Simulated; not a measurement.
# Si7GeTe16, r2SCAN: a self-consistent calculation at fixed positions

Program: an electronic-structure code (development build), plane waves with its own PAW datasets. The cell is a crystal's, with a point defect. It was generated, and needn't be a real material.

## Input

Lengths are in Å, energies in eV and positions fractional. Keys for the starting density, mixing and convergence are left out.

```yaml
crystal:
  lattice:
    - [8.583073, -0.163058, 0.04326]
    - [-4.432749, 7.372773, -0.012516]
    - [0.067821, 0.016499, 12.996468]
  atoms:
    - { symbol: Si, position: [0.997861, 0.989038, 0.993208] }
    - { symbol: Si, position: [0.026994, 0.993243, 0.482221] }
    - { symbol: Ge, position: [0.998764, 0.494513, 0.982121] }
    - { symbol: Si, position: [0.017884, 0.502781, 0.526936] }
    - { symbol: Si, position: [0.507763, 0.989772, 0.013868] }
    - { symbol: Si, position: [0.532848, 0.015013, 0.498922] }
    - { symbol: Si, position: [0.481149, 0.483992, 0.997182] }
    - { symbol: Si, position: [0.529654, 0.527116, 0.500115] }
    - { symbol: Te, position: [0.169379, 0.339302, 0.115916] }
    - { symbol: Te, position: [0.158415, 0.340572, 0.624766] }
    - { symbol: Te, position: [0.156101, 0.820165, 0.132547] }
    - { symbol: Te, position: [0.143778, 0.814873, 0.632806] }
    - { symbol: Te, position: [0.656881, 0.354411, 0.111403] }
    - { symbol: Te, position: [0.698046, 0.371196, 0.632953] }
    - { symbol: Te, position: [0.629582, 0.803855, 0.135575] }
    - { symbol: Te, position: [0.654133, 0.836638, 0.639419] }
    - { symbol: Te, position: [0.34493, 0.15158, 0.37302] }
    - { symbol: Te, position: [0.316145, 0.151517, 0.84689] }
    - { symbol: Te, position: [0.391081, 0.711699, 0.38173] }
    - { symbol: Te, position: [0.316017, 0.618243, 0.867621] }
    - { symbol: Te, position: [0.829912, 0.181629, 0.359275] }
    - { symbol: Te, position: [0.857045, 0.182851, 0.864563] }
    - { symbol: Te, position: [0.812259, 0.676069, 0.362362] }
    - { symbol: Te, position: [0.849169, 0.713447, 0.847998] }
kpoints:
  mp_grid: { grid: [3, 3, 2], shift: [0.0, 0.0, 0.0] }
magnetization:
  spin_polarized: false
scf:
  occupations: { method: fermi_dirac, width: 0.0724 }
  lower_state_search: "off"
hamiltonian:
  pseudopotentials: { kind: paw }
  xc: r2scan
basis:
  ecutwfc: 500
```

## Result

- Free energy: -120684.8694 eV per cell, -5028.5362 eV per atom (its zero depends on the PAW datasets)
- Energy extrapolated to zero smearing: -120684.6923 eV per cell
- Valence electrons: 298
- k-points at the start of the run: 10
- Spin: not polarised

Electrons near each atom are the smooth valence density's integral over a sphere (radii in Å: Si 1.40, Ge 1.40, Te 1.40). The spheres may overlap, only waves up to 11 Å⁻¹ are summed, and the values aren't ionic charges.

| Atom | Electrons |
|---|---|
| Si 1 | 2.75 |
| Si 2 | 2.77 |
| Ge 3 | 12.60 |
| Si 4 | 2.95 |
| Si 5 | 2.70 |
| Si 6 | 2.85 |
| Si 7 | 2.88 |
| Si 8 | 2.82 |
| Te 9 | 13.98 |
| Te 10 | 13.96 |
| Te 11 | 13.92 |
| Te 12 | 13.96 |
| Te 13 | 13.97 |
| Te 14 | 13.97 |
| Te 15 | 13.94 |
| Te 16 | 13.93 |
| Te 17 | 13.97 |
| Te 18 | 13.92 |
| Te 19 | 13.98 |
| Te 20 | 13.96 |
| Te 21 | 13.93 |
| Te 22 | 13.95 |
| Te 23 | 13.99 |
| Te 24 | 13.92 |

Long-wave Fourier components of the smooth valence density, as the integral over the cell of the density times exp(-iG·r), in electrons:

| h k l | d, Å | Re | Im |
|---|---|---|---|
| 0 0 1 | 12.996 | 8.61 | 7.11 |
| 1 -1 0 | 7.520 | -4.68 | 4.21 |
| 0 1 0 | 7.287 | -14.8 | 6.97 |
| 1 0 0 | 7.272 | 9.88 | 1.80 |
| 1 -1 1 | 6.530 | -6.42 | 4.02 |
| 0 0 2 | 6.498 | 11.5 | 0.99 |
| 1 -1 -1 | 6.487 | -3.67 | 1.64 |
| 1 0 1 | 6.373 | 17.4 | 8.08 |
| 0 1 1 | 6.364 | -11.3 | -9.95 |
| 0 1 -1 | 6.349 | -17.3 | 0.41 |
| 1 0 -1 | 6.319 | 10.0 | -20.2 |
| 1 -1 2 | 4.935 | -16.8 | 7.92 |
| 1 -1 -2 | 4.898 | -9.68 | 1.12 |
| 1 0 2 | 4.870 | 4.74 | -5.24 |

This state isn't known to be the ground state.
